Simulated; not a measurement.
# LiAs, PBEsol: a self-consistent calculation at fixed positions

Program: an electronic-structure code (development build), plane waves with its own PAW datasets. The cell is a known structure type with other elements put in, then strained and with its atoms displaced. It was generated, and needn't be a real material.

## Input

Lengths are in Å, energies in eV and positions fractional. Keys for the starting density, mixing and convergence are left out.

```yaml
crystal:
  lattice:
    - [0.025681, 2.649545, 2.578737]
    - [2.586464, 0.029388, 2.57503]
    - [2.595655, 2.655029, 0.020197]
  atoms:
    - { symbol: Li, position: [0.016144, 0.9934, 0.007869] }
    - { symbol: As, position: [0.498904, 0.520673, 0.479578] }
kpoints:
  mp_grid: { grid: [6, 6, 6], shift: [0.0, 0.5, 0.5] }
magnetization:
  spin_polarized: false
scf:
  occupations: { method: fermi_dirac }
  lower_state_search: "off"
hamiltonian:
  pseudopotentials: { kind: paw }
  xc: pbesol
basis:
  ecutwfc: 420
```

## Result

- Free energy: -5015.9614 eV per cell, -2507.9807 eV per atom (its zero depends on the PAW datasets)
- Energy extrapolated to zero smearing: -5015.9391 eV per cell
- Valence electrons: 18
- k-points at the start of the run: 108
- Spin: not polarised

Electrons near each atom are the smooth valence density's integral over a sphere (radii in Å: Li 1.40, As 1.40). The spheres may overlap, only waves up to 11 Å⁻¹ are summed, and the values aren't ionic charges.

| Atom | Electrons |
|---|---|
| Li 1 | 3.00 |
| As 2 | 13.77 |

Long-wave Fourier components of the smooth valence density, as its integral over the cell times exp(-iG·r), in electrons:

| h k l | d, Å | Re | Im |
|---|---|---|---|
| 1 1 1 | 3.024 | -8.19 | -0.26 |
| 0 0 1 | 2.992 | -8.05 | -1.38 |
| 1 0 0 | 2.984 | -8.12 | -0.26 |
| 0 1 0 | 2.979 | -8.02 | 1.37 |
| 1 0 1 | 2.637 | 10.7 | 0.96 |
| 0 1 1 | 2.578 | 10.6 | -0.03 |
| 1 1 0 | 2.567 | 10.5 | -1.19 |
| 1 1 2 | 1.856 | 7.95 | 0.66 |
| 2 1 1 | 1.848 | 7.96 | -0.21 |
| 1 -1 0 | 1.831 | 7.85 | 0.69 |
| 0 1 -1 | 1.831 | 7.71 | -1.54 |
| 1 2 1 | 1.825 | 7.84 | -0.90 |
| 1 0 -1 | 1.813 | 7.80 | -0.85 |
| 2 1 2 | 1.594 | -4.23 | -1.10 |

This state isn't known to be the ground state.
